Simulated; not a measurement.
# SiNd3Sr, r2SCAN: a self-consistent calculation at fixed positions

Program: an electronic-structure code (development build), plane waves with its own PAW datasets. The cell is a known structure type with other elements put in, at an estimated volume. It was generated, and needn't be a real material.

## Input

Lengths are in Å, energies in eV and positions fractional. Keys for the starting density, mixing and convergence are left out.

```yaml
crystal:
  lattice:
    - [5.274238, 0.0, 0.0]
    - [0.0, 5.274238, 0.0]
    - [0.0, 0.0, 5.274238]
  atoms:
    - { symbol: Si, position: [0.5, 0.5, 0.5] }
    - { symbol: Nd, position: [0.5, 0.5, 0.0] }
    - { symbol: Nd, position: [0.0, 0.5, 0.5] }
    - { symbol: Nd, position: [0.5, 0.0, 0.5] }
    - { symbol: Sr, position: [0.0, 0.0, 0.0] }
kpoints:
  mp_grid: { grid: [4, 4, 4], shift: [0.0, 0.0, 0.0] }
magnetization:
  spin_polarized: false
scf:
  occupations: { method: fermi_dirac }
  lower_state_search: standard
hamiltonian:
  pseudopotentials: { kind: paw }
  xc: r2scan
basis:
  ecutwfc: 500
```

## Result

- Free energy: -26220.6717 eV per cell, -5244.1343 eV per atom (its zero depends on the PAW datasets)
- Energy extrapolated to zero smearing: -26220.2624 eV per cell
- Valence electrons: 56
- k-points at the start of the run: 36 (the crystal's symmetry wasn't imposed)
- Spin: not polarised

Electrons near each atom are the smooth valence density's integral over a sphere (radii in Å: Si 1.40, Nd 1.40, Sr 1.40). The spheres may overlap, only waves up to 11 Å⁻¹ are summed, and the values aren't ionic charges.

| Atom | Electrons |
|---|---|
| Si 1 | 3.95 |
| Nd 2 | 11.68 |
| Nd 3 | 11.68 |
| Nd 4 | 11.68 |
| Sr 5 | 8.07 |

Long-wave Fourier components of the smooth valence density, as its integral over the cell times exp(-iG·r), in electrons:

| h k l | d, Å | Re | Im |
|---|---|---|---|
| 0 0 1 | 5.274 | -6.10 | 0.00 |
| 0 1 0 | 5.274 | -6.10 | 0.00 |
| 1 0 0 | 5.274 | -6.10 | 0.00 |
| 0 1 1 | 3.729 | -0.60 | 0.00 |
| 0 1 -1 | 3.729 | -0.58 | 0.00 |
| 1 0 1 | 3.729 | -0.60 | 0.00 |
| 1 0 -1 | 3.729 | -0.58 | 0.00 |
| 1 1 0 | 3.729 | -0.60 | 0.00 |
| 1 -1 0 | 3.729 | -0.58 | 0.00 |
| 1 1 1 | 3.045 | 23.3 | 0.00 |
| 1 1 -1 | 3.045 | 23.3 | 0.00 |
| 1 -1 1 | 3.045 | 23.3 | 0.00 |
| 1 -1 -1 | 3.045 | 23.3 | 0.00 |
| 0 0 2 | 2.637 | 21.0 | 0.00 |

This state isn't known to be the ground state.
